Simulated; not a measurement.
# Ni9Se6, a composed functional: a self-consistent calculation at fixed positions

Program: an electronic-structure code (development build), plane waves with its own PAW datasets. The cell is a slab in vacuum. It was generated, and needn't be a real material.

## Input

Lengths are in Å, energies in eV and positions fractional. Keys for the starting density, mixing and convergence are left out.

```yaml
crystal:
  lattice:
    - [5.91927, 0.0, 0.0]
    - [2.946876, -5.157486, 0.0]
    - [0.0, 0.0, 23.62205603]
  atoms:
    - { symbol: Ni, position: [0.615216, 0.876848, 0.39537559] }
    - { symbol: Ni, position: [0.274589, 0.567345, 0.49381811] }
    - { symbol: Ni, position: [0.916409, 0.232679, 0.59816727] }
    - { symbol: Ni, position: [0.946934, 0.453569, 0.43638162] }
    - { symbol: Ni, position: [0.608004, 0.139429, 0.55081902] }
    - { symbol: Ni, position: [0.275471, 0.845238, 0.6401668] }
    - { symbol: Ni, position: [0.893967, 0.088454, 0.3932539] }
    - { symbol: Ni, position: [0.523588, 0.811277, 0.49653912] }
    - { symbol: Ni, position: [0.145789, 0.49833, 0.6024953] }
    - { symbol: Se, position: [0.177908, 0.24187, 0.3598332] }
    - { symbol: Se, position: [0.909471, 0.865596, 0.4671641] }
    - { symbol: Se, position: [0.525687, 0.60245, 0.57704177] }
    - { symbol: Se, position: [0.483216, 0.543888, 0.41679766] }
    - { symbol: Se, position: [0.190129, 0.248204, 0.53101695] }
    - { symbol: Se, position: [0.859425, 0.893082, 0.63062412] }
kpoints:
  mp_grid: { grid: [4, 4, 1], shift: [0.5, 0.0, 0.0] }
magnetization:
  spin_polarized: false
scf:
  occupations: { method: gaussian, width: 0.0273 }
  lower_state_search: "off"
hamiltonian:
  pseudopotentials: { kind: paw }
  xc: { exchange: rpw86, correlation: pbe }
efield:
  axis: 3
  dipole_correction: true
basis:
  ecutwfc: 420
```

## Result

- Free energy: -85816.4530 eV per cell, -5721.0969 eV per atom (its zero depends on the PAW datasets)
- Energy extrapolated to zero smearing: -85816.4500 eV per cell
- Valence electrons: 258
- k-points at the start of the run: 8
- Spin: not polarised

Electrons near each atom are the smooth valence density's integral over a sphere (radii in Å: Ni 1.38, Se 1.40). The spheres may overlap, only waves up to 11 Å⁻¹ are summed, and the values aren't ionic charges.

| Atom | Electrons |
|---|---|
| Ni 1 | 17.53 |
| Ni 2 | 18.29 |
| Ni 3 | 17.89 |
| Ni 4 | 17.77 |
| Ni 5 | 17.76 |
| Ni 6 | 17.73 |
| Ni 7 | 17.65 |
| Ni 8 | 17.79 |
| Ni 9 | 17.86 |
| Se 10 | 15.01 |
| Se 11 | 15.53 |
| Se 12 | 15.43 |
| Se 13 | 15.13 |
| Se 14 | 15.44 |
| Se 15 | 15.23 |

Long-wave Fourier components of the smooth valence density, as its integral over the cell times exp(-iG·r), in electrons:

| h k l | d, Å | Re | Im |
|---|---|---|---|
| 0 0 1 | 23.622 | -218 | 9.05 |
| 0 0 2 | 11.811 | 119 | -11.7 |
| 0 0 3 | 7.874 | -12.0 | 6.13 |
| 0 0 4 | 5.905 | -54.1 | 3.28 |
| 0 1 0 | 5.157 | 2.71 | 7.69 |
| 1 0 0 | 5.139 | 10.3 | -4.48 |
| 1 1 0 | 5.128 | -0.90 | -0.83 |
| 0 1 1 | 5.039 | -7.46 | -7.75 |
| 0 1 -1 | 5.039 | 13.8 | -6.62 |
| 1 0 1 | 5.022 | 7.21 | 4.74 |
| 1 0 -1 | 5.022 | -15.0 | -1.18 |
| 1 1 1 | 5.012 | -5.07 | 15.4 |
| 1 1 -1 | 5.012 | 9.80 | -19.5 |
| 0 1 2 | 4.726 | -9.60 | 9.02 |

This state isn't known to be the ground state.
